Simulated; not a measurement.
# B2La, a composed functional: a self-consistent calculation at fixed positions

Program: an electronic-structure code (development build), plane waves with its own PAW datasets. The cell is a known structure type with other elements put in, then strained and with its atoms displaced. It was generated, and needn't be a real material.

## Input

Lengths are in Å, energies in eV and positions fractional. Keys for the starting density, mixing and convergence are left out.

```yaml
crystal:
  lattice:
    - [1.710081, 2.959729, -0.000358]
    - [-1.694948, 2.950992, -0.006676]
    - [0.007321, -0.004706, 3.968699]
  atoms:
    - { symbol: B, position: [0.347477, 0.34438, 0.491464] }
    - { symbol: B, position: [0.642497, 0.669688, 0.518282] }
    - { symbol: La, position: [0.012723, 0.025525, 0.004346] }
kpoints:
  mp_grid: { grid: [6, 6, 5], shift: [0.0, 0.0, 0.5] }
magnetization:
  spin_polarized: false
scf:
  occupations: { method: gaussian, width: 0.0113 }
  lower_state_search: "off"
hamiltonian:
  pseudopotentials: { kind: paw }
  xc: { exchange: { rpw86: 0.36, b88: 0.64 }, correlation: lyp }
basis:
  ecutwfc: 420
```

## Result

- Free energy: -6594.5255 eV per cell, -2198.1752 eV per atom (its zero depends on the PAW datasets)
- Energy extrapolated to zero smearing: -6594.5254 eV per cell
- Valence electrons: 17
- k-points at the start of the run: 92
- Spin: not polarised

Electrons near each atom are the smooth valence density's integral over a sphere (radii in Å: B 1.15, La 1.40). The spheres may overlap, only waves up to 11 Å⁻¹ are summed, and the values aren't ionic charges.

| Atom | Electrons |
|---|---|
| B 1 | 2.91 |
| B 2 | 2.92 |
| La 3 | 8.52 |

Long-wave Fourier components of the smooth valence density, as its integral over the cell times exp(-iG·r), in electrons:

| h k l | d, Å | Re | Im |
|---|---|---|---|
| 0 0 1 | 3.969 | 2.04 | -0.04 |
| 1 0 0 | 2.957 | 2.21 | -0.37 |
| 1 1 0 | 2.955 | 2.78 | -0.93 |
| 0 1 0 | 2.944 | 2.37 | -0.56 |
| 1 0 1 | 2.373 | 3.41 | -0.26 |
| 1 1 -1 | 2.373 | 2.92 | -0.50 |
| 0 1 -1 | 2.369 | 3.53 | -0.33 |
| 1 0 -1 | 2.369 | 3.68 | -0.05 |
| 1 1 1 | 2.368 | 3.18 | -0.67 |
| 0 1 1 | 2.359 | 3.18 | -0.51 |
| 0 0 2 | 1.984 | 2.22 | -0.13 |
| 2 1 0 | 1.709 | 0.87 | -0.16 |
| 1 -1 0 | 1.702 | 0.93 | 0.07 |
| 1 2 0 | 1.702 | 0.81 | -0.22 |

This state isn't known to be the ground state.
